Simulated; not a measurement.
# K2PdCl4, r2SCAN with spin-orbit coupling: a self-consistent calculation at fixed positions

Program: an electronic-structure code (development build), plane waves with its own PAW datasets. The cell is strained, with displaced atoms. It was generated, and needn't be a real material.

## Input

Lengths are in Å, energies in eV and positions fractional. Keys for the starting density, mixing and convergence are left out.

```yaml
crystal:
  lattice:
    - [6.877948, -0.005045, -0.000645]
    - [-0.005045, 6.905577, 0.003796]
    - [-0.000376, 0.00221, 4.008431]
  atoms:
    - { symbol: K, position: [0.99346, 0.478613, 0.516658] }
    - { symbol: K, position: [0.510405, 0.00341, 0.500395] }
    - { symbol: Pd, position: [0.027969, 0.001517, 0.021984], spin: 1, spin_axis: [-9.0e-05, 0.00055, 1.0] }
    - { symbol: Cl, position: [0.240078, 0.195368, 0.996713] }
    - { symbol: Cl, position: [0.761324, 0.229266, 0.986879] }
    - { symbol: Cl, position: [0.762104, 0.74524, 0.96508] }
    - { symbol: Cl, position: [0.220952, 0.748329, 0.020181] }
kpoints:
  mp_grid: { grid: [3, 3, 5], shift: [0.5, 0.0, 0.0] }
magnetization:
  noncollinear: true
  spin_orbit: true
scf:
  occupations: { method: fermi_dirac }
hamiltonian:
  pseudopotentials: { kind: paw_fr }
  xc: r2scan
basis:
  ecutwfc: 500
```

## Result

- Free energy: -14405.0726 eV per cell, -2057.8675 eV per atom (its zero depends on the PAW datasets)
- Energy extrapolated to zero smearing: -14405.0726 eV per cell
- Valence electrons: 64
- k-points at the start of the run: 45
- Spin: spinor wavefunctions, with every site's spin moment under 0.01 μB

Electrons near each atom are the smooth valence density's integral over a sphere (radii in Å: K 1.40, Pd 1.40, Cl 1.28). The spheres may overlap, only waves up to 11 Å⁻¹ are summed, and the values aren't ionic charges.

| Atom | Electrons |
|---|---|
| K 1 | 7.84 |
| K 2 | 7.85 |
| Pd 3 | 17.73 |
| Cl 4 | 6.61 |
| Cl 5 | 6.26 |
| Cl 6 | 6.22 |
| Cl 7 | 6.33 |

Long-wave Fourier components of the smooth valence density, as the integral over the cell of the density times exp(-iG·r), in electrons:

| h k l | d, Å | Re | Im |
|---|---|---|---|
| 0 1 0 | 6.906 | 19.1 | -0.88 |
| 1 0 0 | 6.878 | 18.5 | -1.85 |
| 1 -1 0 | 4.877 | 0.95 | -3.47 |
| 1 1 0 | 4.870 | 1.36 | -3.95 |
| 0 0 1 | 4.008 | 20.3 | -0.29 |
| 0 1 1 | 3.468 | 14.4 | -1.33 |
| 0 1 -1 | 3.465 | 14.2 | 3.18 |
| 1 0 -1 | 3.463 | 16.1 | -1.66 |
| 1 0 1 | 3.463 | 12.0 | -3.90 |
| 0 2 0 | 3.453 | 8.15 | -3.12 |
| 2 0 0 | 3.439 | 6.82 | -5.49 |
| 1 -1 -1 | 3.098 | 22.1 | -2.80 |
| 1 1 1 | 3.096 | 21.8 | -5.30 |
| 1 -1 1 | 3.095 | 21.4 | -5.06 |

This state isn't known to be the ground state.
